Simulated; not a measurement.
# S8Cu4Pb2Ge2, r2SCAN: a self-consistent calculation at fixed positions

Program: an electronic-structure code (development build), plane waves with its own PAW datasets. The cell is a known structure type with other elements put in, at an estimated volume. It was generated, and needn't be a real material.

## Input

Lengths are in Å, energies in eV and positions fractional. Keys for the starting density, mixing and convergence are left out.

```yaml
crystal:
  lattice:
    - [7.80138, 0.0, 0.0]
    - [0.0, 6.648212, 0.0]
    - [0.0, 0.0, 6.388572]
  atoms:
    - { symbol: S, position: [0.226, 0.344, 0.359] }
    - { symbol: S, position: [0.274, 0.656, 0.859] }
    - { symbol: S, position: [0.774, 0.344, 0.359] }
    - { symbol: S, position: [0.726, 0.656, 0.859] }
    - { symbol: S, position: [0.0, 0.199, 0.838] }
    - { symbol: S, position: [0.5, 0.801, 0.338] }
    - { symbol: Cu, position: [0.252, 0.324, 0.0] }
    - { symbol: Cu, position: [0.248, 0.676, 0.5] }
    - { symbol: Cu, position: [0.748, 0.324, 0.0] }
    - { symbol: Cu, position: [0.752, 0.676, 0.5] }
    - { symbol: S, position: [0.0, 0.851, 0.394] }
    - { symbol: S, position: [0.5, 0.149, 0.894] }
    - { symbol: Pb, position: [0.0, 0.848, 0.995] }
    - { symbol: Pb, position: [0.5, 0.152, 0.495] }
    - { symbol: Ge, position: [0.0, 0.179, 0.49] }
    - { symbol: Ge, position: [0.5, 0.821, 0.99] }
kpoints:
  mp_grid: { grid: [3, 3, 3], shift: [0.5, 0.0, 0.0] }
magnetization:
  spin_polarized: false
scf:
  occupations: { method: fermi_dirac }
  lower_state_search: "off"
hamiltonian:
  pseudopotentials: { kind: paw }
  xc: r2scan
basis:
  ecutwfc: 500
```

## Result

- Free energy: -66223.7310 eV per cell, -4138.9832 eV per atom (its zero depends on the PAW datasets)
- Energy extrapolated to zero smearing: -66223.7266 eV per cell
- Valence electrons: 180
- k-points at the start of the run: 8
- Spin: not polarised

Electrons near each atom are the smooth valence density's integral over a sphere (radii in Å: S 1.32, Cu 1.40, Pb 1.40, Ge 1.40). The spheres may overlap, only waves up to 11 Å⁻¹ are summed, and the values aren't ionic charges.

| Atom | Electrons |
|---|---|
| S 1 | 5.48 |
| S 2 | 5.48 |
| S 3 | 5.48 |
| S 4 | 5.48 |
| S 5 | 5.51 |
| S 6 | 5.51 |
| Cu 7 | 18.59 |
| Cu 8 | 18.59 |
| Cu 9 | 18.59 |
| Cu 10 | 18.59 |
| S 11 | 5.49 |
| S 12 | 5.49 |
| Pb 13 | 12.10 |
| Pb 14 | 12.10 |
| Ge 15 | 13.30 |
| Ge 16 | 13.30 |

Long-wave Fourier components of the smooth valence density, as the integral over the cell of the density times exp(-iG·r), in electrons:

| h k l | d, Å | Re | Im |
|---|---|---|---|
| 0 1 0 | 6.648 | -9.44 | 0.00 |
| 1 1 0 | 5.060 | 0.00 | -6.50 |
| 1 -1 0 | 5.060 | 0.00 | 6.50 |
| 1 0 1 | 4.943 | -7.00 | -0.80 |
| 1 0 -1 | 4.943 | -7.00 | 0.80 |
| 0 1 1 | 4.606 | -1.70 | -23.1 |
| 0 1 -1 | 4.606 | 1.70 | -23.1 |
| 1 1 1 | 3.967 | 0.39 | 0.07 |
| 1 1 -1 | 3.967 | 0.39 | -0.07 |
| 1 -1 1 | 3.967 | 0.39 | 0.07 |
| 1 -1 -1 | 3.967 | 0.39 | -0.07 |
| 2 0 0 | 3.901 | -23.3 | 0.00 |
| 2 1 0 | 3.364 | 58.1 | 0.00 |
| 2 -1 0 | 3.364 | 58.1 | 0.00 |

This state isn't known to be the ground state.
